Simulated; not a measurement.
# Cu2Ag2Se2, a composed functional: a self-consistent calculation at fixed positions

Program: an electronic-structure code (development build), plane waves with its own PAW datasets. The cell is strained, with displaced atoms. It was generated, and needn't be a real material.

## Input

Lengths are in Å, energies in eV and positions fractional. Keys for the starting density, mixing and convergence are left out.

```yaml
crystal:
  lattice:
    - [4.170158, 0.000589, -0.000105]
    - [0.000584, 4.133289, -0.000111]
    - [-0.000162, -0.000172, 6.407928]
  atoms:
    - { symbol: Cu, position: [0.220352, 0.774872, 0.122091], spin: 1.0 }
    - { symbol: Cu, position: [0.755214, 0.25054, 0.901696], spin: 1.0 }
    - { symbol: Ag, position: [0.244541, 0.244062, 0.471652] }
    - { symbol: Ag, position: [0.729688, 0.737254, 0.564021] }
    - { symbol: Se, position: [0.240329, 0.250865, 0.884941] }
    - { symbol: Se, position: [0.689627, 0.755562, 0.14076] }
kpoints:
  mp_grid: { grid: [3, 3, 2], shift: [0, 0, 0] }
magnetization:
  spin_polarized: true
scf:
  occupations: { method: fermi_dirac }
hamiltonian:
  pseudopotentials: { kind: paw }
  xc: { exchange: pbe, correlation: pbe, exx: { coeff: 0.109 } }
basis:
  ecutwfc: 420
```

## Result

The hybrid ran on the mesh above. Its free energy and density were then corrected to a 4×4×3 mesh, by adding the change that a PBE run showed between the two meshes.

- Free energy: -39369.1763 eV per cell, -6561.5294 eV per atom (its zero depends on the PAW datasets)
- Valence electrons: 108
- k-points at the start of the run: 10
- Spin: collinear, with every site's spin moment under 0.01 μB

Electrons near each atom are the smooth valence density's integral over a sphere (radii in Å: Cu 1.40, Ag 1.40, Se 1.40). The spheres may overlap, only waves up to 11 Å⁻¹ are summed, and the values aren't ionic charges.

| Atom | Electrons |
|---|---|
| Cu 1 | 19.32 |
| Cu 2 | 19.24 |
| Ag 3 | 17.91 |
| Ag 4 | 17.89 |
| Se 5 | 15.64 |
| Se 6 | 15.68 |

Long-wave Fourier components of the smooth valence density, as the integral over the cell of the density times exp(-iG·r), in electrons:

| h k l | d, Å | Re | Im |
|---|---|---|---|
| 0 0 1 | 6.408 | 14.6 | 0.01 |
| 1 0 0 | 4.170 | -1.83 | -0.72 |
| 0 1 0 | 4.133 | 2.21 | -0.24 |
| 1 0 -1 | 3.495 | 12.3 | -0.72 |
| 1 0 1 | 3.495 | -9.52 | 2.19 |
| 0 1 -1 | 3.474 | -26.3 | 0.52 |
| 0 1 1 | 3.473 | 31.1 | -4.66 |
| 0 0 2 | 3.204 | 26.2 | -5.60 |
| 1 1 0 | 2.936 | -16.5 | -7.80 |
| 1 -1 0 | 2.935 | 17.3 | 1.16 |
| 1 1 -1 | 2.669 | 30.2 | 3.59 |
| 1 1 1 | 2.669 | 28.4 | -2.99 |
| 1 -1 1 | 2.669 | -30.1 | 2.63 |
| 1 -1 -1 | 2.669 | -28.2 | -3.41 |

This state isn't known to be the ground state.
